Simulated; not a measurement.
# In4Na4Au4, PBE: a self-consistent calculation at fixed positions

Program: an electronic-structure code (development build), plane waves with its own PAW datasets. The cell is a known structure type with other elements put in, then strained and with its atoms displaced. It was generated, and needn't be a real material.

## Input

Lengths are in Å, energies in eV and positions fractional. Keys for the starting density, mixing and convergence are left out.

```yaml
crystal:
  lattice:
    - [7.286287, -0.162441, 0.001976]
    - [-0.101091, 4.501163, 0.048243]
    - [0.002247, 0.088148, 8.406785]
  atoms:
    - { symbol: In, position: [0.177992, 0.249346, 0.076099] }
    - { symbol: In, position: [0.317691, 0.731258, 0.578779] }
    - { symbol: In, position: [0.658827, 0.277237, 0.421141] }
    - { symbol: In, position: [0.839598, 0.735272, 0.942612] }
    - { symbol: Na, position: [0.027865, 0.250413, 0.676471] }
    - { symbol: Na, position: [0.48706, 0.77378, 0.189169] }
    - { symbol: Na, position: [0.506788, 0.262029, 0.816248] }
    - { symbol: Na, position: [0.978161, 0.755924, 0.320859] }
    - { symbol: Au, position: [0.274737, 0.242733, 0.380325] }
    - { symbol: Au, position: [0.211093, 0.755147, 0.899749] }
    - { symbol: Au, position: [0.778581, 0.246721, 0.116419] }
    - { symbol: Au, position: [0.698103, 0.74604, 0.617792] }
kpoints:
  mp_grid: { grid: [3, 4, 2], shift: [0.0, 0.0, 0.5] }
magnetization:
  spin_polarized: false
scf:
  occupations: { method: fermi_dirac }
  lower_state_search: "off"
hamiltonian:
  pseudopotentials: { kind: paw }
  xc: pbe
basis:
  ecutwfc: 420
```

## Result

- Free energy: -80938.1566 eV per cell, -6744.8464 eV per atom (its zero depends on the PAW datasets)
- Energy extrapolated to zero smearing: -80938.0834 eV per cell
- Valence electrons: 164
- k-points at the start of the run: 12
- Spin: not polarised

Electrons near each atom are the smooth valence density's integral over a sphere (radii in Å: In 1.40, Na 1.40, Au 1.40). The spheres may overlap, only waves up to 11 Å⁻¹ are summed, and the values aren't ionic charges.

| Atom | Electrons |
|---|---|
| In 1 | 11.55 |
| In 2 | 11.49 |
| In 3 | 11.50 |
| In 4 | 11.52 |
| Na 5 | 8.30 |
| Na 6 | 8.32 |
| Na 7 | 8.31 |
| Na 8 | 8.31 |
| Au 9 | 17.90 |
| Au 10 | 17.92 |
| Au 11 | 17.91 |
| Au 12 | 17.85 |

Long-wave Fourier components of the smooth valence density, as its integral over the cell times exp(-iG·r), in electrons:

| h k l | d, Å | Re | Im |
|---|---|---|---|
| 0 0 1 | 8.405 | 1.41 | -3.02 |
| 1 0 0 | 7.281 | -0.94 | -2.55 |
| 1 0 1 | 5.507 | 17.8 | -0.76 |
| 1 0 -1 | 5.500 | 15.3 | 1.07 |
| 0 1 0 | 4.497 | -1.79 | -0.02 |
| 0 0 2 | 4.203 | 11.9 | -1.89 |
| 0 1 1 | 4.001 | -25.1 | -1.52 |
| 0 1 -1 | 3.931 | 28.7 | 3.46 |
| 1 -1 0 | 3.905 | 1.93 | -2.96 |
| 1 1 0 | 3.752 | -0.44 | -1.59 |
| 1 0 2 | 3.642 | 28.6 | 0.22 |
| 2 0 0 | 3.640 | -39.3 | -6.06 |
| 1 0 -2 | 3.638 | -22.3 | -2.81 |
| 1 -1 -1 | 3.566 | -13.8 | -3.63 |

This state isn't known to be the ground state.
